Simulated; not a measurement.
# Ba4In8O16, a composed functional: a self-consistent calculation at fixed positions

Program: an electronic-structure code (development build), plane waves with its own PAW datasets. The cell is a slab in vacuum. It was generated, and needn't be a real material.

## Input

Lengths are in Å, energies in eV and positions fractional. Keys for the starting density, mixing and convergence are left out.

```yaml
crystal:
  lattice:
    - [5.513235, 0.0, 0.0]
    - [-2.793109, 4.671484, 0.0]
    - [0.0, 0.0, 33.10502654]
  atoms:
    - { symbol: Ba, position: [0.960103, 0.858348, 0.39412714] }
    - { symbol: Ba, position: [0.893856, 0.622317, 0.66279313] }
    - { symbol: Ba, position: [0.985278, 0.986841, 0.25675859] }
    - { symbol: Ba, position: [0.960445, 0.74702, 0.52561069] }
    - { symbol: In, position: [0.311075, 0.580985, 0.3418818] }
    - { symbol: In, position: [0.242392, 0.343676, 0.6097315] }
    - { symbol: In, position: [0.610574, 0.124586, 0.47236136] }
    - { symbol: In, position: [0.555461, 0.881426, 0.74324141] }
    - { symbol: In, position: [0.280077, 0.474249, 0.4485474] }
    - { symbol: In, position: [0.251404, 0.257406, 0.71900093] }
    - { symbol: In, position: [0.679741, 0.250235, 0.30822757] }
    - { symbol: In, position: [0.575636, 0.034944, 0.58391594] }
    - { symbol: O, position: [0.314104, 0.52187, 0.39735638] }
    - { symbol: O, position: [0.247156, 0.307569, 0.6658762] }
    - { symbol: O, position: [0.642223, 0.316744, 0.25848384] }
    - { symbol: O, position: [0.584252, 0.074668, 0.52352043] }
    - { symbol: O, position: [0.671076, 0.929079, 0.3244225] }
    - { symbol: O, position: [0.592546, 0.707194, 0.59337683] }
    - { symbol: O, position: [0.646811, 0.489437, 0.46112411] }
    - { symbol: O, position: [0.544592, 0.225945, 0.72842188] }
    - { symbol: O, position: [0.980337, 0.574745, 0.32365732] }
    - { symbol: O, position: [0.928492, 0.335363, 0.59559568] }
    - { symbol: O, position: [0.289709, 0.818157, 0.46388769] }
    - { symbol: O, position: [0.226189, 0.570417, 0.73029968] }
    - { symbol: O, position: [0.312389, 0.260698, 0.32486259] }
    - { symbol: O, position: [0.253393, 0.020925, 0.59513961] }
    - { symbol: O, position: [0.956981, 0.162241, 0.45990446] }
    - { symbol: O, position: [0.901789, 0.881604, 0.73037876] }
kpoints:
  mp_grid: { grid: [4, 4, 1], shift: [0.0, 0.5, 0.0] }
magnetization:
  spin_polarized: false
scf:
  occupations: { method: fermi_dirac }
  lower_state_search: "off"
hamiltonian:
  pseudopotentials: { kind: paw }
  xc: { exchange: r2scan, correlation: pbe }
efield:
  axis: 3
  dipole_correction: true
basis:
  ecutwfc: 500
```

## Result

- Free energy: -77838.0368 eV per cell, -2779.9299 eV per atom (its zero depends on the PAW datasets)
- Energy extrapolated to zero smearing: -77838.0368 eV per cell
- Valence electrons: 240
- k-points at the start of the run: 8
- Spin: not polarised

Electrons near each atom are the smooth valence density's integral over a sphere (radii in Å: Ba 1.40, In 1.40, O 0.95). The spheres may overlap, only waves up to 11 Å⁻¹ are summed, and the values aren't ionic charges.

| Atom | Electrons |
|---|---|
| Ba 1 | 7.32 |
| Ba 2 | 7.32 |
| Ba 3 | 7.29 |
| Ba 4 | 7.34 |
| In 5 | 12.70 |
| In 6 | 12.96 |
| In 7 | 13.67 |
| In 8 | 12.27 |
| In 9 | 13.30 |
| In 10 | 13.35 |
| In 11 | 13.40 |
| In 12 | 13.00 |
| O 13 | 6.03 |
| O 14 | 5.96 |
| O 15 | 5.81 |
| O 16 | 5.97 |
| O 17 | 5.87 |
| O 18 | 5.83 |
| O 19 | 5.81 |
| O 20 | 5.91 |
| O 21 | 5.95 |
| O 22 | 6.00 |
| O 23 | 6.01 |
| O 24 | 5.95 |
| O 25 | 5.82 |
| O 26 | 5.98 |
| O 27 | 5.99 |
| O 28 | 5.76 |

Long-wave Fourier components of the smooth valence density, as its integral over the cell times exp(-iG·r), in electrons:

| h k l | d, Å | Re | Im |
|---|---|---|---|
| 0 0 1 | 33.105 | -141 | 9.15 |
| 0 0 2 | 16.552 | -17.8 | 2.29 |
| 0 0 3 | 11.035 | 44.2 | -11.3 |
| 0 0 4 | 8.276 | 21.7 | -4.09 |
| 0 0 5 | 6.621 | -29.1 | 12.1 |
| 0 0 6 | 5.518 | -23.7 | 24.8 |
| 1 -1 0 | 4.764 | -3.14 | 18.9 |
| 1 0 0 | 4.732 | -21.3 | -11.4 |
| 0 0 7 | 4.729 | 35.1 | -74.1 |
| 1 -1 1 | 4.716 | 2.35 | -2.10 |
| 1 -1 -1 | 4.716 | 13.8 | -24.6 |
| 1 0 1 | 4.684 | 27.2 | 3.67 |
| 1 0 -1 | 4.684 | -1.37 | 14.3 |
| 0 1 0 | 4.671 | 0.31 | -24.1 |

This state isn't known to be the ground state.
